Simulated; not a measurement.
# CoSc3C4, r2SCAN: a self-consistent calculation at fixed positions

Program: an electronic-structure code (development build), plane waves with its own PAW datasets. The cell is a slab in vacuum. It was generated, and needn't be a real material.

## Input

Lengths are in Å, energies in eV and positions fractional. Keys for the starting density, mixing and convergence are left out.

```yaml
crystal:
  lattice:
    - [8.045962, 0.0, 0.0]
    - [-0.301288, -6.625476, 0.0]
    - [0.0, 0.0, 18.44231249]
  atoms:
    - { symbol: Co, position: [0.841395, 0.045085, 0.49017963] }
    - { symbol: Sc, position: [0.167646, 0.092375, 0.53910335] }
    - { symbol: Sc, position: [0.711026, 0.409774, 0.48998481] }
    - { symbol: Sc, position: [0.055386, 0.694953, 0.49132274] }
    - { symbol: C, position: [0.298287, 0.800182, 0.48837668] }
    - { symbol: C, position: [0.749949, 0.756029, 0.46089665] }
    - { symbol: C, position: [0.4309, 0.279459, 0.49464578] }
    - { symbol: C, position: [0.96161, 0.276915, 0.51926476] }
kpoints:
  mp_grid: { grid: [3, 3, 1], shift: [0.0, 0.0, 0.0] }
magnetization:
  spin_polarized: false
scf:
  occupations: { method: fermi_dirac }
  lower_state_search: "off"
hamiltonian:
  pseudopotentials: { kind: paw }
  xc: r2scan
efield:
  axis: 3
  dipole_correction: true
basis:
  ecutwfc: 500
```

## Result

- Free energy: -12542.0286 eV per cell, -1567.7536 eV per atom (its zero depends on the PAW datasets)
- Energy extrapolated to zero smearing: -12541.8679 eV per cell
- Valence electrons: 66
- k-points at the start of the run: 5
- Spin: not polarised

Electrons near each atom are the smooth valence density's integral over a sphere (radii in Å: Co 1.39, Sc 1.40, C 1.06). The spheres may overlap, only waves up to 11 Å⁻¹ are summed, and the values aren't ionic charges.

| Atom | Electrons |
|---|---|
| Co 1 | 16.73 |
| Sc 2 | 9.51 |
| Sc 3 | 9.45 |
| Sc 4 | 9.54 |
| C 5 | 3.29 |
| C 6 | 3.29 |
| C 7 | 3.13 |
| C 8 | 3.65 |

Long-wave Fourier components of the smooth valence density, as its integral over the cell times exp(-iG·r), in electrons:

| h k l | d, Å | Re | Im |
|---|---|---|---|
| 0 0 1 | 18.442 | -64.4 | -0.70 |
| 0 0 2 | 9.221 | 60.1 | 1.42 |
| 1 0 0 | 8.038 | 19.5 | 10.7 |
| 1 0 1 | 7.368 | -15.5 | -9.80 |
| 1 0 -1 | 7.368 | -22.8 | -11.6 |
| 0 1 0 | 6.625 | 12.2 | -5.71 |
| 0 1 1 | 6.235 | -9.27 | 6.90 |
| 0 1 -1 | 6.235 | -14.4 | 4.32 |
| 0 0 3 | 6.147 | -53.8 | -2.16 |
| 1 0 2 | 6.059 | 11.1 | 9.02 |
| 1 0 -2 | 6.059 | 24.8 | 12.3 |
| 0 1 2 | 5.381 | 6.13 | -7.72 |
| 0 1 -2 | 5.381 | 15.6 | -2.90 |
| 1 -1 0 | 5.230 | 4.39 | -3.34 |

This state isn't known to be the ground state.
